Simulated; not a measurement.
# La3Sn7Co2, BLYP: a self-consistent calculation at fixed positions

Program: an electronic-structure code (development build), plane waves with its own PAW datasets. The cell is strained, with displaced atoms. It was generated, and needn't be a real material.

## Input

Lengths are in Å, energies in eV and positions fractional. Keys for the starting density, mixing and convergence are left out.

```yaml
crystal:
  lattice:
    - [4.510231, -0.035671, -0.045584]
    - [2.362361, -13.601647, 0.310667]
    - [0.045683, 0.111153, -4.436122]
  atoms:
    - { symbol: La, position: [0.191025, 0.635503, 0.93972] }
    - { symbol: La, position: [0.796741, 0.376402, 0.957327] }
    - { symbol: Sn, position: [0.113015, 0.806411, 0.54629] }
    - { symbol: Sn, position: [0.878988, 0.17846, 0.504143] }
    - { symbol: La, position: [0.559961, 0.990963, 0.42751] }
    - { symbol: Sn, position: [0.981604, 0.990054, 0.954354] }
    - { symbol: Sn, position: [0.303558, 0.443658, 0.569545] }
    - { symbol: Sn, position: [0.749443, 0.546922, 0.455335] }
    - { symbol: Sn, position: [0.417889, 0.193088, 0.971426] }
    - { symbol: Sn, position: [0.604532, 0.830205, 0.058062] }
    - { symbol: Co, position: [0.388367, 0.255262, 0.465309] }
    - { symbol: Co, position: [0.644194, 0.738666, 0.518231] }
kpoints:
  mp_grid: { grid: [4, 2, 4], shift: [0.5, 0.5, 0.5] }
magnetization:
  spin_polarized: false
scf:
  occupations: { method: gaussian, width: 0.2932 }
  lower_state_search: "off"
hamiltonian:
  pseudopotentials: { kind: paw }
  xc: blyp
basis:
  ecutwfc: 420
```

## Result

- Free energy: -71359.5970 eV per cell, -5946.6331 eV per atom (its zero depends on the PAW datasets)
- Energy extrapolated to zero smearing: -71359.4515 eV per cell
- Valence electrons: 165
- k-points at the start of the run: 16
- Spin: not polarised

Electrons near each atom are the smooth valence density's integral over a sphere (radii in Å: La 1.40, Sn 1.40, Co 1.39). The spheres may overlap, only waves up to 11 Å⁻¹ are summed, and the values aren't ionic charges.

| Atom | Electrons |
|---|---|
| La 1 | 8.32 |
| La 2 | 8.35 |
| Sn 3 | 12.57 |
| Sn 4 | 12.51 |
| La 5 | 8.51 |
| Sn 6 | 12.45 |
| Sn 7 | 12.64 |
| Sn 8 | 12.58 |
| Sn 9 | 12.53 |
| Sn 10 | 12.59 |
| Co 11 | 17.16 |
| Co 12 | 16.99 |

Long-wave Fourier components of the smooth valence density, as its integral over the cell times exp(-iG·r), in electrons:

| h k l | d, Å | Re | Im |
|---|---|---|---|
| 0 1 0 | 13.570 | 4.11 | 0.85 |
| 0 2 0 | 6.785 | -25.1 | 3.29 |
| 0 3 0 | 4.523 | -19.8 | 2.85 |
| 1 1 0 | 4.460 | -11.8 | 10.1 |
| 1 0 0 | 4.436 | -17.2 | 8.27 |
| 0 0 1 | 4.431 | -32.6 | 5.77 |
| 0 1 -1 | 4.276 | 16.8 | 3.67 |
| 0 1 1 | 4.152 | 15.4 | -4.47 |
| 1 2 0 | 4.062 | 25.4 | 1.44 |
| 1 -1 0 | 4.009 | 21.2 | -2.09 |
| 0 2 -1 | 3.798 | 18.6 | 3.78 |
| 0 2 1 | 3.628 | 17.1 | 4.89 |
| 1 3 0 | 3.497 | 15.5 | -4.45 |
| 1 -2 0 | 3.441 | 16.7 | 6.70 |

This state isn't known to be the ground state.
